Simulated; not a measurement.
# Te4K4Mn2, PBE: a self-consistent calculation at fixed positions

Program: an electronic-structure code (development build), plane waves with its own PAW datasets. The cell matches entry 1539897 of the Crystallography Open Database, at 0.971 times its volume per atom.

## Input

Lengths are in Å, energies in eV and positions fractional. Keys for the starting density, mixing and convergence are left out.

```yaml
crystal:
  lattice:
    - [0.0, 0.0, 6.804977]
    - [7.40399, 0.0, 0.0]
    - [3.701995, 6.982701, -3.402489]
  atoms:
    - { symbol: Te, position: [0.8911, 0.31, 0.7822] }
    - { symbol: Te, position: [0.1089, 0.69, 0.2178] }
    - { symbol: Te, position: [0.6089, 0.0922, 0.2178] }
    - { symbol: Te, position: [0.3911, 0.9078, 0.7822] }
    - { symbol: K, position: [0.1445, 0.1835, 0.289] }
    - { symbol: K, position: [0.8555, 0.8165, 0.711] }
    - { symbol: K, position: [0.3555, 0.4725, 0.711] }
    - { symbol: K, position: [0.6445, 0.5275, 0.289] }
    - { symbol: Mn, position: [0.25, 0.0, 0.0] }
    - { symbol: Mn, position: [0.75, 0.0, 1.0] }
kpoints:
  mp_grid: { grid: [3, 3, 3], shift: [0.0, 0.0, 0.5] }
magnetization:
  spin_polarized: false
scf:
  occupations: { method: fermi_dirac }
  lower_state_search: "off"
hamiltonian:
  pseudopotentials: { kind: paw }
  xc: pbe
basis:
  ecutwfc: 420
```

## Result

- Free energy: -41872.1933 eV per cell, -4187.2193 eV per atom (its zero depends on the PAW datasets)
- Energy extrapolated to zero smearing: -41871.9552 eV per cell
- Valence electrons: 130
- k-points at the start of the run: 8
- Spin: not polarised

Electrons near each atom are the smooth valence density's integral over a sphere (radii in Å: Te 1.40, K 1.40, Mn 1.40). The spheres may overlap, only waves up to 11 Å⁻¹ are summed, and the values aren't ionic charges.

| Atom | Electrons |
|---|---|
| Te 1 | 14.15 |
| Te 2 | 14.15 |
| Te 3 | 14.15 |
| Te 4 | 14.15 |
| K 5 | 7.84 |
| K 6 | 7.84 |
| K 7 | 7.84 |
| K 8 | 7.84 |
| Mn 9 | 14.17 |
| Mn 10 | 14.17 |

Long-wave Fourier components of the smooth valence density, as its integral over the cell times exp(-iG·r), in electrons:

| h k l | d, Å | Re | Im |
|---|---|---|---|
| 0 0 1 | 6.983 | 31.9 | 0.00 |
| 0 1 0 | 6.542 | 31.9 | 0.00 |
| 0 1 1 | 6.542 | 31.9 | 0.00 |
| 1 1 1 | 4.071 | 22.4 | 0.00 |
| 1 1 -1 | 4.071 | -22.4 | 0.00 |
| 1 -1 0 | 4.071 | -22.4 | 0.00 |
| 1 -1 -2 | 4.071 | 22.4 | 0.00 |
| 0 1 2 | 3.941 | 27.7 | 0.00 |
| 0 1 -1 | 3.941 | 27.7 | 0.00 |
| 0 2 1 | 3.702 | -26.3 | 0.00 |
| 0 0 2 | 3.491 | -36.7 | 0.00 |
| 2 0 -1 | 3.402 | 41.8 | 0.00 |
| 0 2 0 | 3.271 | 18.0 | 0.00 |
| 0 2 2 | 3.271 | 18.0 | 0.00 |

This state isn't known to be the ground state.
